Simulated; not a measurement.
# LuSi2Ru2, PBEsol with spin-orbit coupling: a self-consistent calculation at fixed positions

Program: an electronic-structure code (development build), plane waves with its own PAW datasets. The cell is strained, with displaced atoms. It was generated, and needn't be a real material.

## Input

Lengths are in Å, energies in eV and positions fractional. Keys for the starting density, mixing and convergence are left out.

```yaml
crystal:
  lattice:
    - [0.005456, 4.107933, -0.034912]
    - [4.09725, 0.005456, 0.04233]
    - [2.003161, 2.096441, -4.771635]
  atoms:
    - { symbol: Lu, position: [0.050632, 0.987587, 0.991938] }
    - { symbol: Si, position: [0.37297, 0.335518, 0.253843] }
    - { symbol: Si, position: [0.66466, 0.661774, 0.744046] }
    - { symbol: Ru, position: [0.787213, 0.293956, 0.490655] }
    - { symbol: Ru, position: [0.252963, 0.745769, 0.500054] }
kpoints:
  mp_grid: { grid: [5, 5, 4], shift: [0.0, 0.5, 0.0] }
magnetization:
  noncollinear: true
  spin_orbit: true
scf:
  occupations: { method: fermi_dirac }
hamiltonian:
  pseudopotentials: { kind: paw_fr }
  xc: pbesol
basis:
  ecutwfc: 420
```

## Result

- Free energy: -27511.1374 eV per cell, -5502.2275 eV per atom (its zero depends on the PAW datasets)
- Energy extrapolated to zero smearing: -27511.0913 eV per cell
- Valence electrons: 65
- k-points at the start of the run: 51
- Spin: spinor wavefunctions, with every site's spin moment under 0.01 μB

Electrons near each atom are the smooth valence density's integral over a sphere (radii in Å: Lu 1.40, Si 1.40, Ru 1.40). The spheres may overlap, only waves up to 11 Å⁻¹ are summed, and the values aren't ionic charges.

| Atom | Electrons |
|---|---|
| Lu 1 | 22.85 |
| Si 2 | 4.13 |
| Si 3 | 4.09 |
| Ru 4 | 15.56 |
| Ru 5 | 15.59 |

Long-wave Fourier components of the smooth valence density, as its integral over the cell times exp(-iG·r), in electrons:

| h k l | d, Å | Re | Im |
|---|---|---|---|
| 0 0 1 | 4.774 | -5.17 | 0.30 |
| 1 0 1 | 3.796 | 14.0 | -4.64 |
| 0 1 0 | 3.793 | 13.9 | 1.95 |
| 1 0 0 | 3.750 | 18.6 | -6.09 |
| 0 1 1 | 3.737 | 18.8 | 2.16 |
| 1 1 1 | 2.905 | 0.55 | 0.69 |
| 1 -1 0 | 2.896 | -1.30 | -6.76 |
| 0 1 -1 | 2.539 | 19.3 | -0.02 |
| 1 0 2 | 2.537 | 16.6 | -3.45 |
| 1 -1 1 | 2.506 | 30.1 | -4.68 |
| 1 0 -1 | 2.496 | 12.9 | -5.24 |
| 0 1 2 | 2.489 | 14.1 | 2.82 |
| 1 1 0 | 2.484 | 29.0 | -7.36 |
| 1 1 2 | 2.479 | 30.4 | -5.08 |

This state isn't known to be the ground state.
